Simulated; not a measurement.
# Te4Tb2, PBE: a self-consistent calculation at fixed positions

Program: an electronic-structure code (development build), plane waves with its own PAW datasets. The cell is a known structure type with other elements put in, at an estimated volume. It was generated, and needn't be a real material.

## Input

Lengths are in Å, energies in eV and positions fractional. Keys for the starting density, mixing and convergence are left out.

```yaml
crystal:
  lattice:
    - [0.0, 4.50850467, 4.50850467]
    - [4.50850467, 0.0, 4.50850467]
    - [4.50850467, 4.50850467, 0.0]
  atoms:
    - { symbol: Te, position: [0.625, 0.625, 0.625] }
    - { symbol: Te, position: [0.125, 0.625, 0.625] }
    - { symbol: Te, position: [0.625, 0.625, 0.125] }
    - { symbol: Te, position: [0.625, 0.125, 0.625] }
    - { symbol: Tb, position: [0.0, 0.0, 0.0], spin: 6, spin_axis: [1.0, 0.0, 0.0] }
    - { symbol: Tb, position: [0.25, 0.25, 0.25], spin: 6, spin_axis: [-0.5, 0.86602, 0.0] }
kpoints:
  mp_grid: { grid: [4, 4, 4], shift: [0.0, 0.0, 0.0] }
magnetization:
  noncollinear: true
  spin_orbit: false
scf:
  occupations: { method: fermi_dirac }
hamiltonian:
  pseudopotentials: { kind: paw }
  xc: pbe
basis:
  ecutwfc: 420
```

## Result

- Free energy: -47808.0828 eV per cell, -7968.0138 eV per atom (its zero depends on the PAW datasets)
- Energy extrapolated to zero smearing: -47807.8345 eV per cell
- Valence electrons: 102
- k-points at the start of the run: 8
- Spin: spinor wavefunctions
- Total spin moment of the cell: about (5.9, 10.2, 0.0) μB

Electrons near each atom are the smooth valence density's integral over a sphere (radii in Å: Te 1.40, Tb 1.40). The spheres may overlap, only waves up to 11 Å⁻¹ are summed, and the values aren't ionic charges. The spin moments are the program's own, under a smooth weight round each atom that overlaps its neighbours', so an atom can show some of a neighbour's spin and they needn't add up to the total.

| Atom | Electrons | Spin moment (x, y, z), μB |
|---|---|---|
| Te 1 | 14.05 | 0.00, -0.01, 0.00 |
| Te 2 | 14.05 | 0.00, -0.01, 0.00 |
| Te 3 | 14.05 | 0.00, -0.01, 0.00 |
| Te 4 | 14.05 | 0.00, -0.01, 0.00 |
| Tb 5 | 16.65 | 2.73, 4.68, 0.00 |
| Tb 6 | 16.65 | 2.69, 4.70, 0.00 |

Long-wave Fourier components of the smooth valence density, as its integral over the cell times exp(-iG·r), in electrons:

| h k l | d, Å | Re | Im |
|---|---|---|---|
| 0 0 1 | 5.206 | -3.00 | 3.00 |
| 0 1 0 | 5.206 | -3.00 | 3.00 |
| 1 0 0 | 5.206 | -3.00 | 3.00 |
| 1 1 1 | 5.206 | -3.00 | -3.00 |
| 1 2 1 | 3.188 | 24.0 | 0.00 |
| 2 1 1 | 3.188 | 24.0 | 0.00 |
| 0 1 -1 | 3.188 | 24.0 | 0.00 |
| 1 0 -1 | 3.188 | 24.0 | 0.00 |
| 1 1 2 | 3.188 | 24.0 | 0.00 |
| 1 -1 0 | 3.188 | 24.0 | 0.00 |
| 0 1 2 | 2.719 | 22.8 | 22.8 |
| 0 2 1 | 2.719 | 22.8 | 22.8 |
| 1 0 2 | 2.719 | 22.8 | 22.8 |
| 1 1 -1 | 2.719 | 22.8 | -22.8 |

This state isn't known to be the ground state. An open f shell has many self-consistent states, and a run often ends in a higher one.
